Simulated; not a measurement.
# Ba4Si4N8, r2SCAN: a self-consistent calculation at fixed positions

Program: an electronic-structure code (development build), plane waves with its own PAW datasets. The cell is strained, with displaced atoms. It was generated, and needn't be a real material.

## Input

Lengths are in Å, energies in eV and positions fractional. Keys for the starting density, mixing and convergence are left out.

```yaml
crystal:
  lattice:
    - [5.463356, 0.023446, -0.164614]
    - [2.707916, -6.098561, 0.104627]
    - [0.222784, 0.249621, -7.494247]
  atoms:
    - { symbol: Ba, position: [0.337999, 0.328701, 0.936379] }
    - { symbol: Ba, position: [0.168544, 0.672761, 0.432497] }
    - { symbol: Ba, position: [0.660874, 0.696044, 0.061173] }
    - { symbol: Ba, position: [0.841239, 0.32419, 0.564195] }
    - { symbol: Si, position: [0.027892, 0.917091, 0.85534] }
    - { symbol: Si, position: [0.451224, 0.08889, 0.34594] }
    - { symbol: Si, position: [0.934703, 0.111884, 0.14143] }
    - { symbol: Si, position: [0.539647, 0.889055, 0.645289] }
    - { symbol: "N", position: [0.417789, 0.185561, 0.570218] }
    - { symbol: "N", position: [0.096085, 0.802021, 0.079718] }
    - { symbol: "N", position: [0.60531, 0.788092, 0.422491] }
    - { symbol: "N", position: [0.921736, 0.199454, 0.914394] }
    - { symbol: "N", position: [0.353895, 0.801139, 0.759166] }
    - { symbol: "N", position: [0.159428, 0.202805, 0.234236] }
    - { symbol: "N", position: [0.65979, 0.190651, 0.245779] }
    - { symbol: "N", position: [0.845184, 0.81865, 0.75651] }
kpoints:
  mp_grid: { grid: [4, 3, 3], shift: [0.5, 0.5, 0.5] }
magnetization:
  spin_polarized: false
scf:
  occupations: { method: fermi_dirac }
  lower_state_search: "off"
hamiltonian:
  pseudopotentials: { kind: paw }
  xc: r2scan
basis:
  ecutwfc: 500
```

## Result

- Free energy: -29511.7174 eV per cell, -1844.4823 eV per atom (its zero depends on the PAW datasets)
- Energy extrapolated to zero smearing: -29511.7174 eV per cell
- Valence electrons: 96
- k-points at the start of the run: 18
- Spin: not polarised

Electrons near each atom are the smooth valence density's integral over a sphere (radii in Å: Ba 1.40, Si 1.40, N 1.02). The spheres may overlap, only waves up to 11 Å⁻¹ are summed, and the values aren't ionic charges.

| Atom | Electrons |
|---|---|
| Ba 1 | 7.41 |
| Ba 2 | 7.40 |
| Ba 3 | 7.43 |
| Ba 4 | 7.40 |
| Si 5 | 5.96 |
| Si 6 | 5.39 |
| Si 7 | 5.99 |
| Si 8 | 5.71 |
| N 9 | 5.04 |
| N 10 | 4.99 |
| N 11 | 5.05 |
| N 12 | 5.11 |
| N 13 | 5.28 |
| N 14 | 5.14 |
| N 15 | 5.36 |
| N 16 | 5.22 |

Long-wave Fourier components of the smooth valence density, as the integral over the cell of the density times exp(-iG·r), in electrons:

| h k l | d, Å | Re | Im |
|---|---|---|---|
| 0 0 1 | 7.473 | 1.22 | -0.12 |
| 0 1 0 | 6.101 | 9.01 | 0.44 |
| 1 0 0 | 4.990 | -0.21 | 0.41 |
| 1 1 0 | 4.971 | -0.68 | -0.03 |
| 0 1 -1 | 4.880 | 5.15 | -0.45 |
| 0 1 1 | 4.585 | -3.14 | 0.33 |
| 1 0 1 | 4.313 | 6.62 | -0.48 |
| 1 1 1 | 4.194 | 6.13 | 0.98 |
| 1 1 -1 | 4.086 | 4.33 | -0.47 |
| 1 0 -1 | 4.004 | 7.22 | -0.87 |
| 0 0 2 | 3.737 | 4.30 | 0.32 |
| 0 1 -2 | 3.280 | -7.25 | 1.14 |
| 1 -1 0 | 3.269 | 0.27 | 2.02 |
| 1 2 0 | 3.253 | -0.24 | 0.19 |

This state isn't known to be the ground state.
